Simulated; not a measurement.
# CH3, a composed functional: a self-consistent calculation at fixed positions

Program: an electronic-structure code (development build), plane waves with its own PAW datasets. The system is an isolated atom, molecule or cluster in a periodic box.

## Input

Lengths are in Å, energies in eV and positions fractional. Keys for the starting density, mixing and convergence are left out.

```yaml
crystal:
  lattice:
    - [9.392079, 0.0, 0.0]
    - [0.0, 10.046424, 0.0]
    - [0.0, 0.0, 8.80138]
  atoms:
    - { symbol: C, position: [0.460222281, 0.496055395, 0.516266801], spin: 1.0 }
    - { symbol: H, position: [0.574260093, 0.470551464, 0.54904283] }
    - { symbol: H, position: [0.425739907, 0.417725346, 0.45095717] }
    - { symbol: H, position: [0.46151751, 0.582274654, 0.458900775] }
kpoints:
  mp_grid: { grid: [1, 1, 1], shift: [0.0, 0.0, 0.0] }
magnetization:
  spin_polarized: true
scf:
  occupations: { method: gaussian, width: 0.0387 }
hamiltonian:
  pseudopotentials: { kind: paw }
  xc: { exchange: slater, correlation: pbe }
basis:
  ecutwfc: 420
```

## Result

- Free energy: -279.8430 eV per cell, -69.9608 eV per atom (its zero depends on the PAW datasets)
- Energy extrapolated to zero smearing: -279.8430 eV per cell
- Valence electrons: 7
- k-points at the start of the run: 1
- Spin: collinear
- Total spin moment of the cell: about 1.0 μB

Electrons near each atom are the smooth valence density's integral over a sphere (radii in Å: C 1.06, H 0.66). The spheres may overlap, only waves up to 11 Å⁻¹ are summed, and the values aren't ionic charges. The spin moments are the program's own, from other spheres that don't overlap.

| Atom | Electrons | Spin moment, μB |
|---|---|---|
| C 1 | 4.28 | 0.14 |
| H 2 | 0.79 | 0.00 |
| H 3 | 0.93 | 0.00 |
| H 4 | 0.97 | 0.00 |

Long-wave Fourier components of the smooth valence density, as its integral over the cell times exp(-iG·r), in electrons:

| h k l | d, Å | Re | Im |
|---|---|---|---|
| 0 1 0 | 10.046 | -6.43 | -0.26 |
| 1 0 0 | 9.392 | -6.29 | -1.20 |
| 0 0 1 | 8.801 | -6.43 | 0.21 |
| 1 1 0 | 6.861 | 5.75 | 1.28 |
| 1 -1 0 | 6.861 | 5.83 | 0.88 |
| 0 1 1 | 6.620 | 5.96 | 0.00 |
| 0 1 -1 | 6.620 | 5.89 | 0.47 |
| 1 0 1 | 6.422 | 5.62 | 0.93 |
| 1 0 -1 | 6.422 | 5.96 | 1.29 |
| 1 1 1 | 5.411 | -5.19 | -0.93 |
| 1 1 -1 | 5.411 | -5.41 | -1.43 |
| 1 -1 1 | 5.411 | -5.19 | -0.65 |
| 1 -1 -1 | 5.411 | -5.56 | -0.98 |
| 0 2 0 | 5.023 | 5.00 | 0.45 |

This state isn't known to be the ground state.
